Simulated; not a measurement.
# Fe2Cl2O2, r2SCAN: a self-consistent calculation at fixed positions

Program: an electronic-structure code (development build), plane waves with its own PAW datasets. The cell matches entry 1010645 of the Crystallography Open Database, at 0.966 times its volume per atom.

## Input

Lengths are in Å, energies in eV and positions fractional. Keys for the starting density, mixing and convergence are left out.

```yaml
crystal:
  lattice:
    - [3.70751238, 0.0, 0.0]
    - [0.0, 7.56332526, 0.0]
    - [0.0, 0.0, 3.26261089]
  atoms:
    - { symbol: Fe, position: [0.0, 0.097, 0.5] }
    - { symbol: Fe, position: [0.5, 0.903, 0.0] }
    - { symbol: Cl, position: [0.0, 0.305, 0.0] }
    - { symbol: Cl, position: [0.5, 0.695, 0.5] }
    - { symbol: O, position: [0.0, 0.917, 0.0] }
    - { symbol: O, position: [0.5, 0.083, 0.5] }
kpoints:
  mp_grid: { grid: [5, 3, 6], shift: [0.0, 0.0, 0.0] }
magnetization:
  spin_polarized: true
scf:
  occupations: { method: tetrahedron }
hamiltonian:
  pseudopotentials: { kind: paw }
  xc: r2scan
basis:
  ecutwfc: 500
```

## Result

- Free energy: -12277.8297 eV per cell, -2046.3049 eV per atom (its zero depends on the PAW datasets)
- Valence electrons: 58
- k-points at the start of the run: 24
- Spin: collinear
- Total spin moment of the cell: about 9.6 μB

Electrons near each atom are the smooth valence density's integral over a sphere (radii in Å: Fe 1.40, Cl 1.28, O 0.95). The spheres may overlap, only waves up to 11 Å⁻¹ are summed, and the values aren't ionic charges. The spin moments are the program's own, from other spheres that don't overlap.

| Atom | Electrons | Spin moment, μB |
|---|---|---|
| Fe 1 | 16.20 | 3.62 |
| Fe 2 | 16.20 | 3.62 |
| Cl 3 | 6.33 | 0.24 |
| Cl 4 | 6.33 | 0.24 |
| O 5 | 5.82 | 0.42 |
| O 6 | 5.82 | 0.42 |

Long-wave Fourier components of the smooth valence density, as its integral over the cell times exp(-iG·r), in electrons:

| h k l | d, Å | Re | Im |
|---|---|---|---|
| 0 1 0 | 7.563 | 30.0 | 0.00 |
| 0 2 0 | 3.782 | 6.56 | 0.00 |
| 1 1 0 | 3.329 | 0.00 | -16.2 |
| 1 -1 0 | 3.329 | 0.00 | 16.2 |
| 0 1 1 | 2.996 | 0.00 | 10.6 |
| 0 1 -1 | 2.996 | 0.00 | 10.6 |
| 1 2 0 | 2.647 | 0.00 | -8.95 |
| 1 -2 0 | 2.647 | 0.00 | 8.95 |
| 0 3 0 | 2.521 | -0.69 | 0.00 |
| 0 2 1 | 2.470 | 0.00 | 28.5 |
| 0 2 -1 | 2.470 | 0.00 | 28.5 |
| 1 0 1 | 2.449 | -7.10 | 0.00 |
| 1 0 -1 | 2.449 | -7.10 | 0.00 |
| 1 1 1 | 2.330 | -10.7 | 0.00 |

This state isn't known to be the ground state.
